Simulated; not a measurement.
# Cl3NIn6, PBE: a self-consistent calculation at fixed positions

Program: an electronic-structure code (development build), plane waves with its own PAW datasets. The cell is a known structure type with other elements put in, at an estimated volume. It was generated, and needn't be a real material.

## Input

Lengths are in Å, energies in eV and positions fractional. Keys for the starting density, mixing and convergence are left out.

```yaml
crystal:
  lattice:
    - [0.0, 4.933765, 4.933765]
    - [4.933765, 0.0, 4.933765]
    - [4.933765, 4.933765, 0.0]
  atoms:
    - { symbol: Cl, position: [0.0, 0.0, 0.0] }
    - { symbol: Cl, position: [0.75, 0.75, 0.75] }
    - { symbol: Cl, position: [0.25, 0.25, 0.25] }
    - { symbol: "N", position: [0.5, 0.5, 0.5] }
    - { symbol: In, position: [0.3176, 0.6824, 0.3176] }
    - { symbol: In, position: [0.3176, 0.6824, 0.6824] }
    - { symbol: In, position: [0.6824, 0.3176, 0.6824] }
    - { symbol: In, position: [0.6824, 0.3176, 0.3176] }
    - { symbol: In, position: [0.3176, 0.3176, 0.6824] }
    - { symbol: In, position: [0.6824, 0.6824, 0.3176] }
kpoints:
  mp_grid: { grid: [3, 3, 3], shift: [0.0, 0.0, 0.0] }
magnetization:
  spin_polarized: false
scf:
  occupations: { method: fermi_dirac, width: 0.1497 }
  lower_state_search: "off"
hamiltonian:
  pseudopotentials: { kind: paw }
  xc: pbe
basis:
  ecutwfc: 420
```

## Result

- Free energy: -37185.7683 eV per cell, -3718.5768 eV per atom (its zero depends on the PAW datasets)
- Energy extrapolated to zero smearing: -37185.4020 eV per cell
- Valence electrons: 104
- k-points at the start of the run: 4
- Spin: not polarised

Electrons near each atom are the smooth valence density's integral over a sphere (radii in Å: Cl 1.28, N 1.02, In 1.40). The spheres may overlap, only waves up to 11 Å⁻¹ are summed, and the values aren't ionic charges.

| Atom | Electrons |
|---|---|
| Cl 1 | 6.07 |
| Cl 2 | 6.04 |
| Cl 3 | 6.04 |
| N 4 | 6.38 |
| In 5 | 12.28 |
| In 6 | 12.28 |
| In 7 | 12.28 |
| In 8 | 12.28 |
| In 9 | 12.28 |
| In 10 | 12.28 |

Long-wave Fourier components of the smooth valence density, as its integral over the cell times exp(-iG·r), in electrons:

| h k l | d, Å | Re | Im |
|---|---|---|---|
| 0 0 1 | 5.697 | -25.4 | 0.00 |
| 0 1 0 | 5.697 | -25.4 | 0.00 |
| 1 0 0 | 5.697 | -25.4 | 0.00 |
| 1 1 1 | 5.697 | -25.4 | 0.00 |
| 0 1 1 | 4.934 | 26.4 | 0.00 |
| 1 0 1 | 4.934 | 26.4 | 0.00 |
| 1 1 0 | 4.934 | 26.4 | 0.00 |
| 1 2 1 | 3.489 | 11.1 | 0.00 |
| 2 1 1 | 3.489 | 11.1 | 0.00 |
| 0 1 -1 | 3.489 | 11.1 | 0.00 |
| 1 0 -1 | 3.489 | 11.1 | 0.00 |
| 1 1 2 | 3.489 | 11.1 | 0.00 |
| 1 -1 0 | 3.489 | 11.1 | 0.00 |
| 0 1 2 | 2.975 | 1.84 | 0.00 |

This state isn't known to be the ground state.
